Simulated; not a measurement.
# CaGe2, PBE: a self-consistent calculation at fixed positions

Program: an electronic-structure code (development build), plane waves with its own PAW datasets. The cell is a known structure type with other elements put in, then strained and with its atoms displaced. It was generated, and needn't be a real material.

## Input

Lengths are in Å, energies in eV and positions fractional. Keys for the starting density, mixing and convergence are left out.

```yaml
crystal:
  lattice:
    - [1.876514, 3.248098, -0.000997]
    - [-1.860737, 3.23899, 0.005973]
    - [-0.010829, 0.004463, 5.827405]
  atoms:
    - { symbol: Ca, position: [0.993882, 0.998936, 0.008447] }
    - { symbol: Ge, position: [0.31736, 0.345825, 0.246795] }
    - { symbol: Ge, position: [0.685355, 0.669274, 0.742365] }
kpoints:
  mp_grid: { grid: [6, 6, 3], shift: [0.0, 0.5, 0.5] }
magnetization:
  spin_polarized: false
scf:
  occupations: { method: fermi_dirac }
  lower_state_search: "off"
hamiltonian:
  pseudopotentials: { kind: paw }
  xc: pbe
basis:
  ecutwfc: 420
```

## Result

- Free energy: -10403.4882 eV per cell, -3467.8294 eV per atom (its zero depends on the PAW datasets)
- Energy extrapolated to zero smearing: -10403.4359 eV per cell
- Valence electrons: 38
- k-points at the start of the run: 54
- Spin: not polarised

Electrons near each atom are the smooth valence density's integral over a sphere (radii in Å: Ca 1.40, Ge 1.40). The spheres may overlap, only waves up to 11 Å⁻¹ are summed, and the values aren't ionic charges.

| Atom | Electrons |
|---|---|
| Ca 1 | 9.07 |
| Ge 2 | 12.81 |
| Ge 3 | 12.73 |

Long-wave Fourier components of the smooth valence density, as its integral over the cell times exp(-iG·r), in electrons:

| h k l | d, Å | Re | Im |
|---|---|---|---|
| 0 0 1 | 5.827 | 7.94 | -0.46 |
| 1 0 0 | 3.245 | -2.08 | 0.29 |
| 1 1 0 | 3.244 | -5.35 | 0.92 |
| 0 1 0 | 3.232 | -4.57 | 0.54 |
| 0 0 2 | 2.914 | -13.3 | -1.88 |
| 1 0 -1 | 2.838 | 22.4 | -0.25 |
| 1 1 1 | 2.836 | 20.7 | -0.38 |
| 1 1 -1 | 2.832 | -9.77 | 1.89 |
| 1 0 1 | 2.832 | -11.5 | -0.51 |
| 0 1 1 | 2.831 | -10.3 | -0.04 |
| 0 1 -1 | 2.821 | 21.0 | -0.99 |
| 1 0 -2 | 2.171 | 9.99 | 0.13 |
| 1 1 2 | 2.169 | 12.6 | -0.15 |
| 0 1 2 | 2.168 | 12.5 | -0.23 |

This state isn't known to be the ground state.
